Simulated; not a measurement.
# Na10Se5, PBE: a self-consistent calculation at fixed positions

Program: an electronic-structure code (development build), plane waves with its own PAW datasets. The cell is a slab in vacuum. It was generated, and needn't be a real material.

## Input

Lengths are in Å, energies in eV and positions fractional. Keys for the starting density, mixing and convergence are left out.

```yaml
crystal:
  lattice:
    - [4.780086, 0.0, 0.0]
    - [0.00143, 4.714528, 0.0]
    - [0.0, 0.0, 31.49247102]
  atoms:
    - { symbol: Na, position: [0.131684, 0.372887, 0.26246548] }
    - { symbol: Na, position: [0.617578, 0.886771, 0.36819547] }
    - { symbol: Na, position: [0.099139, 0.37286, 0.47127724] }
    - { symbol: Na, position: [0.597859, 0.873307, 0.57720034] }
    - { symbol: Na, position: [0.076122, 0.379502, 0.68411911] }
    - { symbol: Na, position: [0.626407, 0.886788, 0.26223186] }
    - { symbol: Na, position: [0.125224, 0.356443, 0.36394986] }
    - { symbol: Na, position: [0.610518, 0.885442, 0.47233929] }
    - { symbol: Na, position: [0.092595, 0.378361, 0.58025977] }
    - { symbol: Na, position: [0.608074, 0.860674, 0.6844872] }
    - { symbol: Se, position: [0.620039, 0.383952, 0.31374904] }
    - { symbol: Se, position: [0.094177, 0.879805, 0.41938766] }
    - { symbol: Se, position: [0.610974, 0.374933, 0.52448663] }
    - { symbol: Se, position: [0.091878, 0.884377, 0.63170712] }
    - { symbol: Se, position: [0.607608, 0.386268, 0.73776814] }
kpoints:
  mp_grid: { grid: [4, 4, 1], shift: [0.0, 0.5, 0.0] }
magnetization:
  spin_polarized: false
scf:
  occupations: { method: fermi_dirac }
hamiltonian:
  pseudopotentials: { kind: paw }
  xc: pbe
basis:
  ecutwfc: 420
```

## Result

- Free energy: -42221.7378 eV per cell, -2814.7825 eV per atom (its zero depends on the PAW datasets)
- Energy extrapolated to zero smearing: -42221.6252 eV per cell
- Valence electrons: 170
- k-points at the start of the run: 8
- Spin: not polarised

Electrons near each atom are the smooth valence density's integral over a sphere (radii in Å: Na 1.40, Se 1.40). The spheres may overlap, only waves up to 11 Å⁻¹ are summed, and the values aren't ionic charges.

| Atom | Electrons |
|---|---|
| Na 1 | 8.26 |
| Na 2 | 8.32 |
| Na 3 | 8.31 |
| Na 4 | 8.30 |
| Na 5 | 8.31 |
| Na 6 | 8.27 |
| Na 7 | 8.31 |
| Na 8 | 8.32 |
| Na 9 | 8.31 |
| Na 10 | 8.31 |
| Se 11 | 15.08 |
| Se 12 | 15.08 |
| Se 13 | 15.08 |
| Se 14 | 15.08 |
| Se 15 | 14.79 |

Long-wave Fourier components of the smooth valence density, as its integral over the cell times exp(-iG·r), in electrons:

| h k l | d, Å | Re | Im |
|---|---|---|---|
| 0 0 1 | 31.492 | -102 | -1.69 |
| 0 0 2 | 15.746 | -9.61 | 0.55 |
| 0 0 3 | 10.498 | 33.5 | 0.99 |
| 0 0 4 | 7.873 | 9.02 | 0.13 |
| 0 0 5 | 6.298 | -19.5 | -1.90 |
| 0 0 6 | 5.249 | -8.32 | 0.80 |
| 1 0 0 | 4.780 | -7.35 | 13.1 |
| 1 0 1 | 4.726 | -4.12 | -1.29 |
| 1 0 -1 | 4.726 | -2.07 | -3.42 |
| 0 1 0 | 4.715 | -8.82 | -10.4 |
| 0 1 1 | 4.663 | -4.36 | -1.52 |
| 0 1 -1 | 4.663 | 0.01 | 1.63 |
| 1 0 2 | 4.574 | 9.38 | -14.7 |
| 1 0 -2 | 4.574 | 14.3 | -4.48 |

This state isn't known to be the ground state.
